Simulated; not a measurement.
# Mg6Ce2, PBE +U: a self-consistent calculation at fixed positions

Program: an electronic-structure code (development build), plane waves with its own PAW datasets. The cell is strained, with displaced atoms. It was generated, and needn't be a real material.

## Input

Lengths are in Å, energies in eV and positions fractional. Keys for the starting density, mixing and convergence are left out.

```yaml
crystal:
  lattice:
    - [-3.729439, 7.39313, 3.666127]
    - [3.733385, -0.009839, 3.68975]
    - [3.732261, 3.702334, -0.008716]
  atoms:
    - { symbol: Mg, position: [0.144045, 0.37168, 0.303647] }
    - { symbol: Mg, position: [0.639829, 0.945907, 0.195917] }
    - { symbol: Mg, position: [0.37483, 0.097627, 0.765294] }
    - { symbol: Mg, position: [0.878364, 0.633039, 0.725761] }
    - { symbol: Mg, position: [0.257218, 0.757393, 0.518532] }
    - { symbol: Mg, position: [0.750769, 0.280123, 0.460179] }
    - { symbol: Ce, position: [0.001515, 0.018152, 0.992233], spin: 1.0 }
    - { symbol: Ce, position: [0.536348, 0.52215, 0.98196], spin: 1.0 }
kpoints:
  mp_grid: { grid: [2, 4, 4], shift: [0.0, 0.0, 0.0] }
magnetization:
  spin_polarized: true
scf:
  occupations: { method: methfessel_paxton, width: 0.0114 }
hamiltonian:
  pseudopotentials: { kind: paw }
  xc: pbe
  hubbard:
    projectors: all-electron-ortho-atomic
    sites: [{ species: Ce, l: f, u_eff: 3.06 }]
basis:
  ecutwfc: 420
```

## Result

- Free energy: -24693.0928 eV per cell, -3086.6366 eV per atom (its zero depends on the PAW datasets)
- Energy extrapolated to zero smearing: -24693.0929 eV per cell
- Valence electrons: 84
- k-points at the start of the run: 20
- Spin: collinear
- Total spin moment of the cell: about 2.4 μB

Electrons near each atom are the smooth valence density's integral over a sphere (radii in Å: Mg 1.40, Ce 1.40). The spheres may overlap, only waves up to 11 Å⁻¹ are summed, and the values aren't ionic charges. The spin moments are the program's own, from other spheres that don't overlap.

| Atom | Electrons | Spin moment, μB |
|---|---|---|
| Mg 1 | 8.93 | 0.02 |
| Mg 2 | 9.01 | 0.02 |
| Mg 3 | 8.91 | 0.01 |
| Mg 4 | 9.00 | 0.02 |
| Mg 5 | 8.84 | -0.01 |
| Mg 6 | 8.88 | -0.01 |
| Ce 7 | 9.38 | 1.02 |
| Ce 8 | 9.39 | 1.02 |

Long-wave Fourier components of the smooth valence density, as its integral over the cell times exp(-iG·r), in electrons:

| h k l | d, Å | Re | Im |
|---|---|---|---|
| 1 0 0 | 8.542 | -0.16 | 2.01 |
| 0 1 1 | 4.492 | -0.24 | 0.61 |
| 1 0 1 | 4.473 | -1.50 | 4.42 |
| 0 1 0 | 4.462 | 2.15 | -1.51 |
| 1 -1 0 | 4.290 | -4.75 | -1.87 |
| 0 0 1 | 4.288 | -2.16 | 0.90 |
| 1 1 1 | 4.274 | 4.31 | -1.99 |
| 2 0 0 | 4.271 | -5.88 | -2.13 |
| 1 -1 -1 | 3.732 | -3.17 | -0.60 |
| 2 0 1 | 3.702 | -2.59 | 1.29 |
| 1 1 0 | 3.688 | -2.65 | -1.20 |
| 2 -1 0 | 3.412 | 5.71 | 0.53 |
| 1 0 -1 | 3.406 | -6.66 | 4.13 |
| 2 1 1 | 3.384 | 3.48 | -0.09 |

This state isn't known to be the ground state. An open f shell has many self-consistent states, and a run often ends in a higher one.
